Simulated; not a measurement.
# Li3Si2Ba2, r2SCAN: a self-consistent calculation at fixed positions

Program: an electronic-structure code (development build), plane waves with its own PAW datasets. The cell is a crystal's, with a point defect. It was generated, and needn't be a real material.

## Input

Lengths are in Å, energies in eV and positions fractional. Keys for the starting density, mixing and convergence are left out.

```yaml
crystal:
  lattice:
    - [4.817133, 0.160946, 0.047515]
    - [0.229195, 6.775119, 0.060642]
    - [0.062651, 0.05615, 6.16444]
  atoms:
    - { symbol: Li, position: [0.990699, 0.248807, 0.598801] }
    - { symbol: Li, position: [0.504245, 0.242657, 0.395946] }
    - { symbol: Li, position: [0.498681, 0.755156, 0.409915] }
    - { symbol: Si, position: [0.998333, 0.508148, 0.293919] }
    - { symbol: Si, position: [0.490307, 0.996623, 0.696212] }
    - { symbol: Ba, position: [0.995996, 0.008842, 0.086927] }
    - { symbol: Ba, position: [0.518865, 0.488642, 0.90915] }
kpoints:
  mp_grid: { grid: [4, 3, 3], shift: [0.5, 0.0, 0.0] }
magnetization:
  spin_polarized: false
scf:
  occupations: { method: fermi_dirac }
  lower_state_search: "off"
hamiltonian:
  pseudopotentials: { kind: paw }
  xc: r2scan
basis:
  ecutwfc: 500
```

## Result

- Free energy: -13823.2943 eV per cell, -1974.7563 eV per atom (its zero depends on the PAW datasets)
- Energy extrapolated to zero smearing: -13823.2197 eV per cell
- Valence electrons: 37
- k-points at the start of the run: 18
- Spin: not polarised

Electrons near each atom are the smooth valence density's integral over a sphere (radii in Å: Li 1.40, Si 1.40, Ba 1.40). The spheres may overlap, only waves up to 11 Å⁻¹ are summed, and the values aren't ionic charges.

| Atom | Electrons |
|---|---|
| Li 1 | 2.65 |
| Li 2 | 2.68 |
| Li 3 | 2.61 |
| Si 4 | 3.00 |
| Si 5 | 3.06 |
| Ba 6 | 7.35 |
| Ba 7 | 7.35 |

Long-wave Fourier components of the smooth valence density, as its integral over the cell times exp(-iG·r), in electrons:

| h k l | d, Å | Re | Im |
|---|---|---|---|
| 0 1 0 | 6.763 | 0.23 | -3.34 |
| 0 0 1 | 6.163 | 4.27 | -1.30 |
| 1 0 0 | 4.808 | -2.25 | 0.92 |
| 0 1 1 | 4.594 | 1.00 | -0.41 |
| 0 1 -1 | 4.517 | -1.52 | 2.53 |
| 1 1 0 | 4.049 | 6.20 | -2.58 |
| 1 0 1 | 3.827 | 1.79 | -4.91 |
| 1 -1 0 | 3.800 | 5.49 | 1.31 |
| 1 0 -1 | 3.756 | 2.04 | 5.66 |
| 1 1 1 | 3.425 | 9.43 | 1.64 |
| 0 2 0 | 3.381 | 5.28 | -0.03 |
| 1 1 -1 | 3.344 | 6.29 | 1.17 |
| 1 -1 1 | 3.243 | 6.93 | -1.82 |
| 1 -1 -1 | 3.227 | 8.15 | -2.01 |

This state isn't known to be the ground state.
